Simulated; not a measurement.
# RuSr2H6, BLYP: a self-consistent calculation at fixed positions

Program: an electronic-structure code (development build), plane waves with its own PAW datasets. The cell matches entry 1541263 of the Crystallography Open Database, at 0.984 times its volume per atom.

## Input

Lengths are in Å, energies in eV and positions fractional. Keys for the starting density, mixing and convergence are left out.

```yaml
crystal:
  lattice:
    - [0.0, 3.779106, 3.779106]
    - [3.779106, 0.0, 3.779106]
    - [3.779106, 3.779106, 0.0]
  atoms:
    - { symbol: Ru, position: [0.0, 0.0, 0.0] }
    - { symbol: Sr, position: [0.25, 0.25, 0.25] }
    - { symbol: Sr, position: [0.75, 0.75, 0.75] }
    - { symbol: H, position: [0.777, 0.223, 0.223] }
    - { symbol: H, position: [0.223, 0.777, 0.223] }
    - { symbol: H, position: [0.223, 0.777, 0.777] }
    - { symbol: H, position: [0.777, 0.223, 0.777] }
    - { symbol: H, position: [0.223, 0.223, 0.777] }
    - { symbol: H, position: [0.777, 0.777, 0.223] }
kpoints:
  mp_grid: { grid: [4, 4, 4], shift: [0.0, 0.0, 0.0] }
magnetization:
  spin_polarized: false
scf:
  occupations: { method: fermi_dirac }
  lower_state_search: "off"
hamiltonian:
  pseudopotentials: { kind: paw }
  xc: blyp
basis:
  ecutwfc: 420
```

## Result

- Free energy: -13106.4794 eV per cell, -1456.2755 eV per atom (its zero depends on the PAW datasets)
- Energy extrapolated to zero smearing: -13106.4794 eV per cell
- Valence electrons: 42
- k-points at the start of the run: 8
- Spin: not polarised

Electrons near each atom are the smooth valence density's integral over a sphere (radii in Å: Ru 1.40, Sr 1.40, H 0.66). The spheres may overlap, only waves up to 11 Å⁻¹ are summed, and the values aren't ionic charges.

| Atom | Electrons |
|---|---|
| Ru 1 | 15.78 |
| Sr 2 | 8.05 |
| Sr 3 | 8.05 |
| H 4 | 0.72 |
| H 5 | 0.72 |
| H 6 | 0.72 |
| H 7 | 0.72 |
| H 8 | 0.72 |
| H 9 | 0.72 |

Long-wave Fourier components of the smooth valence density, as its integral over the cell times exp(-iG·r), in electrons:

| h k l | d, Å | Re | Im |
|---|---|---|---|
| 0 0 1 | 4.364 | 13.5 | 0.00 |
| 0 1 0 | 4.364 | 13.5 | 0.00 |
| 1 0 0 | 4.364 | 13.5 | 0.00 |
| 1 1 1 | 4.364 | 13.5 | 0.00 |
| 0 1 1 | 3.779 | 1.63 | 0.00 |
| 1 0 1 | 3.779 | 1.63 | 0.00 |
| 1 1 0 | 3.779 | 1.63 | 0.00 |
| 0 1 -1 | 2.672 | 15.3 | 0.00 |
| 1 0 -1 | 2.672 | 15.3 | 0.00 |
| 1 1 2 | 2.672 | 15.3 | 0.00 |
| 1 2 1 | 2.672 | 15.3 | 0.00 |
| 1 -1 0 | 2.672 | 15.3 | 0.00 |
| 2 1 1 | 2.672 | 15.3 | 0.00 |
| 0 1 2 | 2.279 | 6.72 | 0.00 |

This state isn't known to be the ground state.
